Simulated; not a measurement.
# Ge2LaCu2, r2SCAN: a self-consistent calculation at fixed positions

Program: an electronic-structure code (development build), plane waves with its own PAW datasets. The cell is a known structure type with other elements put in, at an estimated volume. It was generated, and needn't be a real material.

## Input

Lengths are in Å, energies in eV and positions fractional. Keys for the starting density, mixing and convergence are left out.

```yaml
crystal:
  lattice:
    - [0.0, 4.224999, 0.0]
    - [4.224999, 0.0, 0.0]
    - [2.1125, 2.1125, -5.274085]
  atoms:
    - { symbol: Ge, position: [0.382, 0.382, 0.236] }
    - { symbol: Ge, position: [0.618, 0.618, 0.764] }
    - { symbol: La, position: [0.0, 0.0, 0.0] }
    - { symbol: Cu, position: [0.75, 0.25, 0.5] }
    - { symbol: Cu, position: [0.25, 0.75, 0.5] }
kpoints:
  mp_grid: { grid: [5, 5, 4], shift: [0.0, 0.0, 0.0] }
magnetization:
  spin_polarized: false
scf:
  occupations: { method: gaussian, width: 0.2189 }
  lower_state_search: "off"
hamiltonian:
  pseudopotentials: { kind: paw }
  xc: r2scan
basis:
  ecutwfc: 500
```

## Result

- Free energy: -28135.8664 eV per cell, -5627.1733 eV per atom (its zero depends on the PAW datasets)
- Energy extrapolated to zero smearing: -28135.8502 eV per cell
- Valence electrons: 77
- k-points at the start of the run: 33
- Spin: not polarised

Electrons near each atom are the smooth valence density's integral over a sphere (radii in Å: Ge 1.40, La 1.40, Cu 1.40). The spheres may overlap, only waves up to 11 Å⁻¹ are summed, and the values aren't ionic charges.

| Atom | Electrons |
|---|---|
| Ge 1 | 13.23 |
| Ge 2 | 13.23 |
| La 3 | 8.17 |
| Cu 4 | 18.63 |
| Cu 5 | 18.63 |

Long-wave Fourier components of the smooth valence density, as its integral over the cell times exp(-iG·r), in electrons:

| h k l | d, Å | Re | Im |
|---|---|---|---|
| 0 0 1 | 5.274 | -24.8 | 0.00 |
| 0 1 0 | 3.922 | -10.6 | 0.00 |
| 1 0 0 | 3.922 | -10.6 | 0.00 |
| 0 1 1 | 3.922 | -10.6 | 0.00 |
| 1 0 1 | 3.922 | -10.6 | 0.00 |
| 1 1 1 | 2.987 | -5.97 | 0.00 |
| 1 -1 0 | 2.987 | -5.96 | 0.00 |
| 0 1 2 | 2.703 | 14.3 | 0.00 |
| 0 1 -1 | 2.703 | 14.3 | 0.00 |
| 1 0 2 | 2.703 | 14.3 | 0.00 |
| 1 0 -1 | 2.703 | 14.3 | 0.00 |
| 0 0 2 | 2.637 | 12.7 | 0.00 |
| 1 1 0 | 2.599 | 31.7 | 0.00 |
| 1 -1 1 | 2.599 | 31.7 | 0.00 |

This state isn't known to be the ground state.
